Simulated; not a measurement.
# Zn2S2CaB2Si, a composed functional: a self-consistent calculation at fixed positions

Program: an electronic-structure code (development build), plane waves with its own PAW datasets. The cell is a crystal's, with a point defect. It was generated, and needn't be a real material.

## Input

Lengths are in Å, energies in eV and positions fractional. Keys for the starting density, mixing and convergence are left out.

```yaml
crystal:
  lattice:
    - [2.780211, 4.929592, -0.056352]
    - [-2.820675, 4.952954, 0.004852]
    - [-0.090625, -0.044027, 7.968094]
  atoms:
    - { symbol: Zn, position: [0.665895, 0.670817, 0.697282] }
    - { symbol: Zn, position: [0.332042, 0.338619, 0.298931] }
    - { symbol: S, position: [0.665604, 0.670323, 0.450618] }
    - { symbol: S, position: [0.336712, 0.338093, 0.55171] }
    - { symbol: Ca, position: [0.00154, 0.002825, 0.99741] }
    - { symbol: B, position: [0.664143, 0.67376, 0.249314] }
    - { symbol: B, position: [0.321046, 0.338436, 0.745036] }
    - { symbol: Si, position: [0.917437, 0.045612, 0.588486] }
kpoints:
  mp_grid: { grid: [4, 4, 3], shift: [0.5, 0.0, 0.5] }
magnetization:
  spin_polarized: false
scf:
  occupations: { method: fermi_dirac }
  lower_state_search: "off"
hamiltonian:
  pseudopotentials: { kind: paw }
  xc: { exchange: rpbe, correlation: none }
basis:
  ecutwfc: 420
```

## Result

- Free energy: -11067.4307 eV per cell, -1383.4288 eV per atom (its zero depends on the PAW datasets)
- Energy extrapolated to zero smearing: -11067.3806 eV per cell
- Valence electrons: 56
- k-points at the start of the run: 24
- Spin: not polarised

Electrons near each atom are the smooth valence density's integral over a sphere (radii in Å: Zn 1.40, S 1.32, Ca 1.40, B 1.15, Si 1.40). The spheres may overlap, only waves up to 11 Å⁻¹ are summed, and the values aren't ionic charges.

| Atom | Electrons |
|---|---|
| Zn 1 | 11.37 |
| Zn 2 | 11.28 |
| S 3 | 5.95 |
| S 4 | 6.00 |
| Ca 5 | 8.16 |
| B 6 | 2.84 |
| B 7 | 2.97 |
| Si 8 | 2.69 |

Long-wave Fourier components of the smooth valence density, as its integral over the cell times exp(-iG·r), in electrons:

| h k l | d, Å | Re | Im |
|---|---|---|---|
| 0 0 1 | 7.966 | -11.2 | 1.92 |
| 1 1 0 | 4.941 | -7.19 | 0.72 |
| 0 1 0 | 4.890 | -7.29 | -0.31 |
| 1 0 0 | 4.854 | -7.37 | 1.04 |
| 1 1 -1 | 4.220 | 1.52 | -1.50 |
| 0 1 1 | 4.194 | 1.87 | 1.48 |
| 1 0 -1 | 4.192 | 23.0 | -2.29 |
| 1 1 1 | 4.179 | 22.0 | 0.28 |
| 0 1 -1 | 4.141 | 21.9 | -1.46 |
| 1 0 1 | 4.101 | 1.05 | 0.09 |
| 0 0 2 | 3.983 | -5.80 | -1.83 |
| 1 1 -2 | 3.118 | 17.9 | -0.13 |
| 1 0 -2 | 3.117 | 5.46 | 0.75 |
| 0 1 2 | 3.110 | 17.8 | -0.68 |

This state isn't known to be the ground state.
